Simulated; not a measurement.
# Zr2F2Ge2, Hartree-Fock: a self-consistent calculation at fixed positions

Program: an electronic-structure code (development build), plane waves with its own PAW datasets. The cell is a known structure type with other elements put in, at an estimated volume. It was generated, and needn't be a real material.

## Input

Lengths are in Å, energies in eV and positions fractional. Keys for the starting density, mixing and convergence are left out.

```yaml
crystal:
  lattice:
    - [3.399984, 0.0, 0.0]
    - [0.0, 3.399984, 0.0]
    - [0.0, 0.0, 7.634429]
  atoms:
    - { symbol: Zr, position: [0.0, 0.5, 0.244] }
    - { symbol: Zr, position: [0.5, 0.0, 0.756] }
    - { symbol: F, position: [0.0, 0.5, 0.623] }
    - { symbol: F, position: [0.5, 0.0, 0.377] }
    - { symbol: Ge, position: [0.0, 0.0, 0.0] }
    - { symbol: Ge, position: [0.5, 0.5, 0.0] }
kpoints:
  mp_grid: { grid: [3, 3, 1], shift: [0, 0, 0] }
magnetization:
  spin_polarized: false
scf:
  occupations: { method: fermi_dirac }
hamiltonian:
  pseudopotentials: { kind: paw }
  xc: hf
basis:
  ecutwfc: 420
```

## Result

The hybrid ran on the mesh above. Its free energy and density were then corrected to a 5×5×3 mesh, by adding the change that a PBE run showed between the two meshes.

- Free energy: -18383.6607 eV per cell, -3063.9435 eV per atom (its zero depends on the PAW datasets)
- Valence electrons: 66
- k-points at the start of the run: 3
- Spin: not polarised

Electrons near each atom are the smooth valence density's integral over a sphere (radii in Å: Zr 1.40, F 0.96, Ge 1.40). The spheres may overlap, only waves up to 11 Å⁻¹ are summed, and the values aren't ionic charges.

| Atom | Electrons |
|---|---|
| Zr 1 | 10.23 |
| Zr 2 | 10.23 |
| F 3 | 6.82 |
| F 4 | 6.82 |
| Ge 5 | 14.08 |
| Ge 6 | 14.08 |

Long-wave Fourier components of the smooth valence density, as its integral over the cell times exp(-iG·r), in electrons:

| h k l | d, Å | Re | Im |
|---|---|---|---|
| 0 0 1 | 7.634 | 17.5 | 0.00 |
| 0 0 2 | 3.817 | 7.52 | 0.00 |
| 0 1 1 | 3.106 | 0.00 | 4.37 |
| 0 1 -1 | 3.106 | 0.00 | -4.37 |
| 1 0 1 | 3.106 | 0.00 | -4.37 |
| 1 0 -1 | 3.106 | 0.00 | 4.37 |
| 0 0 3 | 2.545 | 22.7 | 0.00 |
| 0 1 2 | 2.539 | 0.00 | 11.0 |
| 0 1 -2 | 2.539 | 0.00 | -11.0 |
| 1 0 2 | 2.539 | 0.00 | -11.0 |
| 1 0 -2 | 2.539 | 0.00 | 11.0 |
| 1 1 0 | 2.404 | -1.38 | 0.00 |
| 1 -1 0 | 2.404 | -1.38 | 0.00 |
| 1 1 1 | 2.293 | 22.8 | 0.00 |

This state isn't known to be the ground state.
